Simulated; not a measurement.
# Hf2Ni2, a composed functional: a self-consistent calculation at fixed positions

Program: an electronic-structure code (development build), plane waves with its own PAW datasets. The cell is a known structure type with other elements put in, then strained and with its atoms displaced. It was generated, and needn't be a real material.

## Input

Lengths are in Å, energies in eV and positions fractional. Keys for the starting density, mixing and convergence are left out.

```yaml
crystal:
  lattice:
    - [3.373306, -0.011759, 0.016015]
    - [1.703757, -5.009201, 0.035712]
    - [-0.017814, 0.021186, -3.703737]
  atoms:
    - { symbol: Hf, position: [0.154014, 0.723567, 0.787073] }
    - { symbol: Hf, position: [0.851375, 0.273308, 0.197255] }
    - { symbol: Ni, position: [0.428211, 0.152782, 0.773657] }
    - { symbol: Ni, position: [0.562562, 0.847432, 0.261452] }
kpoints:
  mp_grid: { grid: [6, 4, 5], shift: [0.5, 0.5, 0.0] }
magnetization:
  spin_polarized: false
scf:
  occupations: { method: fermi_dirac, width: 0.049 }
  lower_state_search: "off"
hamiltonian:
  pseudopotentials: { kind: paw }
  xc:
    exchange: { pbe: { weight: 1.0, kappa: 0.95, mu: 0.1218 } }
    correlation: { pbe: { weight: 1.0, beta: 0.084 } }
basis:
  ecutwfc: 420
```

## Result

- Free energy: -42740.9928 eV per cell, -10685.2482 eV per atom (its zero depends on the PAW datasets)
- Energy extrapolated to zero smearing: -42740.9790 eV per cell
- Valence electrons: 88
- k-points at the start of the run: 60
- Spin: not polarised

Electrons near each atom are the smooth valence density's integral over a sphere (radii in Å: Hf 1.40, Ni 1.38). The spheres may overlap, only waves up to 11 Å⁻¹ are summed, and the values aren't ionic charges.

| Atom | Electrons |
|---|---|
| Hf 1 | 24.12 |
| Hf 2 | 24.17 |
| Ni 3 | 18.25 |
| Ni 4 | 18.16 |

Long-wave Fourier components of the smooth valence density, as its integral over the cell times exp(-iG·r), in electrons:

| h k l | d, Å | Re | Im |
|---|---|---|---|
| 0 1 0 | 5.003 | 11.7 | -0.08 |
| 0 0 1 | 3.703 | 12.1 | 0.40 |
| 1 1 0 | 3.203 | 1.77 | -0.87 |
| 1 0 0 | 3.190 | -4.56 | -1.10 |
| 0 1 -1 | 2.993 | 9.88 | -3.63 |
| 0 1 1 | 2.961 | -11.5 | -4.56 |
| 0 2 0 | 2.502 | -37.3 | -0.55 |
| 1 1 -1 | 2.438 | 37.2 | 0.16 |
| 1 0 -1 | 2.423 | -28.8 | -0.29 |
| 1 0 1 | 2.410 | 36.5 | 0.15 |
| 1 1 1 | 2.408 | -26.9 | 0.49 |
| 1 2 0 | 2.380 | -25.0 | -0.11 |
| 1 -1 0 | 2.364 | -30.2 | 0.56 |
| 0 2 -1 | 2.084 | -34.6 | -1.83 |

This state isn't known to be the ground state.
